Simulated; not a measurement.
# F4Sr4Se4Cu4, PBE +U: a self-consistent calculation at fixed positions

Program: an electronic-structure code (development build), plane waves with its own PAW datasets. The cell matches entry 1528748 of the Crystallography Open Database, at 1.015 times its volume per atom.

## Input

Lengths are in Å, energies in eV and positions fractional. Keys for the starting density, mixing and convergence are left out.

```yaml
crystal:
  lattice:
    - [4.08305647, 0.0, 0.0]
    - [0.0, 8.16611293, 0.0]
    - [0.0, 0.0, 8.88564737]
  atoms:
    - { symbol: F, position: [0.25, 0.375, 0.5] }
    - { symbol: F, position: [0.25, 0.875, 0.5] }
    - { symbol: F, position: [0.75, 0.125, 0.5] }
    - { symbol: F, position: [0.75, 0.625, 0.5] }
    - { symbol: Sr, position: [0.25, 0.125, 0.1601] }
    - { symbol: Sr, position: [0.25, 0.625, 0.1601] }
    - { symbol: Sr, position: [0.75, 0.375, 0.8399] }
    - { symbol: Sr, position: [0.75, 0.875, 0.8399] }
    - { symbol: Se, position: [0.25, 0.125, 0.6708] }
    - { symbol: Se, position: [0.25, 0.625, 0.6708] }
    - { symbol: Se, position: [0.75, 0.375, 0.3292] }
    - { symbol: Se, position: [0.75, 0.875, 0.3292] }
    - { symbol: Cu, position: [0.25, 0.375, 0.0], spin: 1.0 }
    - { symbol: Cu, position: [0.25, 0.875, 0.0], spin: 1.0 }
    - { symbol: Cu, position: [0.75, 0.125, 0.0], spin: 1.0 }
    - { symbol: Cu, position: [0.75, 0.625, 0.0], spin: 1.0 }
kpoints:
  mp_grid: { grid: [5, 3, 2], shift: [0.0, 0.5, 0.5] }
magnetization:
  spin_polarized: true
scf:
  occupations: { method: fermi_dirac }
hamiltonian:
  pseudopotentials: { kind: paw }
  xc: pbe
  hubbard:
    projectors: all-electron-ortho-atomic
    sites: [{ species: Cu, l: d, u_eff: 6.06 }]
basis:
  ecutwfc: 420
```

## Result

- Free energy: -65771.7344 eV per cell, -4110.7334 eV per atom (its zero depends on the PAW datasets)
- Energy extrapolated to zero smearing: -65771.4566 eV per cell
- Valence electrons: 208
- k-points at the start of the run: 6
- Spin: collinear

Electrons near each atom are the smooth valence density's integral over a sphere (radii in Å: F 0.96, Sr 1.40, Se 1.40, Cu 1.40). The spheres may overlap, only waves up to 11 Å⁻¹ are summed, and the values aren't ionic charges. The spin moments are the program's own, from other spheres that don't overlap.

| Atom | Electrons | Spin moment, μB |
|---|---|---|
| F 1 | 6.56 | 0.15 |
| F 2 | 6.56 | 0.15 |
| F 3 | 6.56 | 0.15 |
| F 4 | 6.56 | 0.15 |
| Sr 5 | 8.41 | 0.01 |
| Sr 6 | 8.41 | 0.01 |
| Sr 7 | 8.41 | 0.01 |
| Sr 8 | 8.41 | 0.01 |
| Se 9 | 14.62 | 0.25 |
| Se 10 | 14.62 | 0.25 |
| Se 11 | 14.62 | 0.25 |
| Se 12 | 14.62 | 0.25 |
| Cu 13 | 18.73 | 0.02 |
| Cu 14 | 18.73 | 0.02 |
| Cu 15 | 18.73 | 0.02 |
| Cu 16 | 18.73 | 0.02 |

Long-wave Fourier components of the smooth valence density, as its integral over the cell times exp(-iG·r), in electrons:

| h k l | d, Å | Re | Im |
|---|---|---|---|
| 0 0 1 | 8.886 | 36.1 | 0.00 |
| 0 0 2 | 4.443 | 51.8 | 0.00 |
| 1 0 1 | 3.710 | 23.5 | 0.00 |
| 1 0 -1 | 3.710 | -23.5 | 0.00 |
| 0 2 1 | 3.710 | 23.5 | 0.00 |
| 0 2 -1 | 3.710 | -23.5 | 0.00 |
| 1 0 2 | 3.006 | -52.9 | 0.00 |
| 1 0 -2 | 3.006 | 52.9 | 0.00 |
| 0 2 2 | 3.006 | -52.8 | 0.00 |
| 0 2 -2 | 3.006 | 52.8 | 0.00 |
| 0 0 3 | 2.962 | 60.9 | 0.00 |
| 1 2 0 | 2.887 | 19.2 | 0.00 |
| 1 -2 0 | 2.887 | -19.2 | 0.00 |
| 1 2 1 | 2.746 | 45.5 | 0.00 |

This state isn't known to be the ground state.
